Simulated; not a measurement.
# Bi2Nb, a composed functional: a self-consistent calculation at fixed positions

Program: an electronic-structure code (development build), plane waves with its own PAW datasets. The system is an isolated atom, molecule or cluster in a periodic box.

## Input

Lengths are in Å, energies in eV and positions fractional. Keys for the starting density, mixing and convergence are left out.

```yaml
crystal:
  lattice:
    - [12.551482, 0.0, 0.0]
    - [0.0, 11.545014, 0.0]
    - [0.0, 0.0, 9.418817]
  atoms:
    - { symbol: Bi, position: [0.353501686, 0.471548857, 0.471075076] }
    - { symbol: Nb, position: [0.569683956, 0.384319137, 0.485629843], spin: 1 }
    - { symbol: Bi, position: [0.646498314, 0.615680863, 0.528924924] }
kpoints:
  mp_grid: { grid: [1, 1, 1], shift: [0.0, 0.0, 0.0] }
magnetization:
  spin_polarized: true
scf:
  occupations: { method: gaussian, width: 0.0632 }
hamiltonian:
  pseudopotentials: { kind: paw }
  xc: { exchange: r2scan, correlation: pbe }
total_charge: -1
basis:
  ecutwfc: 500
```

## Result

- Free energy: -29376.4321 eV per cell, -9792.1440 eV per atom (its zero depends on the PAW datasets)
- Energy extrapolated to zero smearing: -29376.4321 eV per cell
- Valence electrons: 44
- k-points at the start of the run: 1
- Spin: collinear
- Total spin moment of the cell: about 0.0 μB

Electrons near each atom are the smooth valence density's integral over a sphere (radii in Å: Bi 1.40, Nb 1.40). The spheres may overlap, only waves up to 11 Å⁻¹ are summed, and the values aren't ionic charges. The spin moments are the program's own, from other spheres that don't overlap.

| Atom | Electrons | Spin moment, μB |
|---|---|---|
| Bi 1 | 12.80 | -0.55 |
| Nb 2 | 11.14 | 2.22 |
| Bi 3 | 12.81 | -0.52 |

Long-wave Fourier components of the smooth valence density, as its integral over the cell times exp(-iG·r), in electrons:

| h k l | d, Å | Re | Im |
|---|---|---|---|
| 1 0 0 | 12.552 | -29.0 | 5.25 |
| 0 1 0 | 11.545 | -34.6 | -1.06 |
| 0 0 1 | 9.419 | -39.8 | -1.06 |
| 1 1 0 | 8.497 | 16.4 | 1.87 |
| 1 -1 0 | 8.497 | 28.8 | -4.15 |
| 1 0 1 | 7.534 | 22.9 | -3.87 |
| 1 0 -1 | 7.534 | 29.9 | -5.72 |
| 0 1 1 | 7.298 | 28.7 | 2.39 |
| 0 1 -1 | 7.298 | 34.2 | -0.33 |
| 1 1 1 | 6.309 | -10.4 | -3.90 |
| 1 1 -1 | 6.309 | -19.8 | 0.46 |
| 1 -1 1 | 6.309 | -25.1 | 4.03 |
| 1 -1 -1 | 6.309 | -27.3 | 3.71 |
| 2 0 0 | 6.276 | 0.06 | -8.35 |

This state isn't known to be the ground state.
